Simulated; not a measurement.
# NdS3B2, PBE: a self-consistent calculation at fixed positions

Program: an electronic-structure code (development build), plane waves with its own PAW datasets. The cell is a known structure type with other elements put in, then strained and with its atoms displaced. It was generated, and needn't be a real material.

## Input

Lengths are in Å, energies in eV and positions fractional. Keys for the starting density, mixing and convergence are left out.

```yaml
crystal:
  lattice:
    - [6.131911, 0.036596, 0.012565]
    - [-3.034262, 5.177286, 0.036814]
    - [0.006898, 0.027318, 3.315127]
  atoms:
    - { symbol: Nd, position: [0.031317, 0.996613, 0.925323] }
    - { symbol: S, position: [0.543257, 0.011402, 0.566159] }
    - { symbol: S, position: [0.517022, 0.534488, 0.535767] }
    - { symbol: S, position: [0.984011, 0.439338, 0.518976] }
    - { symbol: B, position: [0.345079, 0.67557, 0.013856] }
    - { symbol: B, position: [0.609444, 0.311563, 0.089295] }
kpoints:
  mp_grid: { grid: [4, 4, 5], shift: [0.0, 0.0, 0.5] }
magnetization:
  spin_polarized: false
scf:
  occupations: { method: fermi_dirac }
  lower_state_search: "off"
hamiltonian:
  pseudopotentials: { kind: paw }
  xc: pbe
basis:
  ecutwfc: 420
```

## Result

- Free energy: -10344.1366 eV per cell, -1724.0228 eV per atom (its zero depends on the PAW datasets)
- Energy extrapolated to zero smearing: -10343.7863 eV per cell
- Valence electrons: 38
- k-points at the start of the run: 42
- Spin: not polarised

Electrons near each atom are the smooth valence density's integral over a sphere (radii in Å: Nd 1.40, S 1.32, B 1.15). The spheres may overlap, only waves up to 11 Å⁻¹ are summed, and the values aren't ionic charges.

| Atom | Electrons |
|---|---|
| Nd 1 | 11.48 |
| S 2 | 5.26 |
| S 3 | 5.26 |
| S 4 | 5.14 |
| B 5 | 2.26 |
| B 6 | 2.29 |

Long-wave Fourier components of the smooth valence density, as its integral over the cell times exp(-iG·r), in electrons:

| h k l | d, Å | Re | Im |
|---|---|---|---|
| 1 0 0 | 5.309 | 2.91 | -0.33 |
| 1 -1 0 | 5.253 | 4.10 | 0.23 |
| 0 1 0 | 5.195 | 4.38 | -0.91 |
| 0 0 1 | 3.315 | 0.40 | 4.69 |
| 2 -1 0 | 3.066 | 5.56 | -2.75 |
| 1 1 0 | 3.031 | 6.54 | -1.92 |
| 1 -2 0 | 3.000 | 5.91 | -3.43 |
| 1 0 1 | 2.827 | 6.32 | -0.38 |
| 0 1 1 | 2.816 | 6.24 | 3.89 |
| 1 -1 -1 | 2.810 | 6.53 | -4.62 |
| 1 -1 1 | 2.797 | 6.11 | -0.19 |
| 1 0 -1 | 2.797 | 5.31 | -4.41 |
| 0 1 -1 | 2.774 | 6.95 | -2.41 |
| 2 0 0 | 2.654 | 10.8 | -3.24 |

This state isn't known to be the ground state.
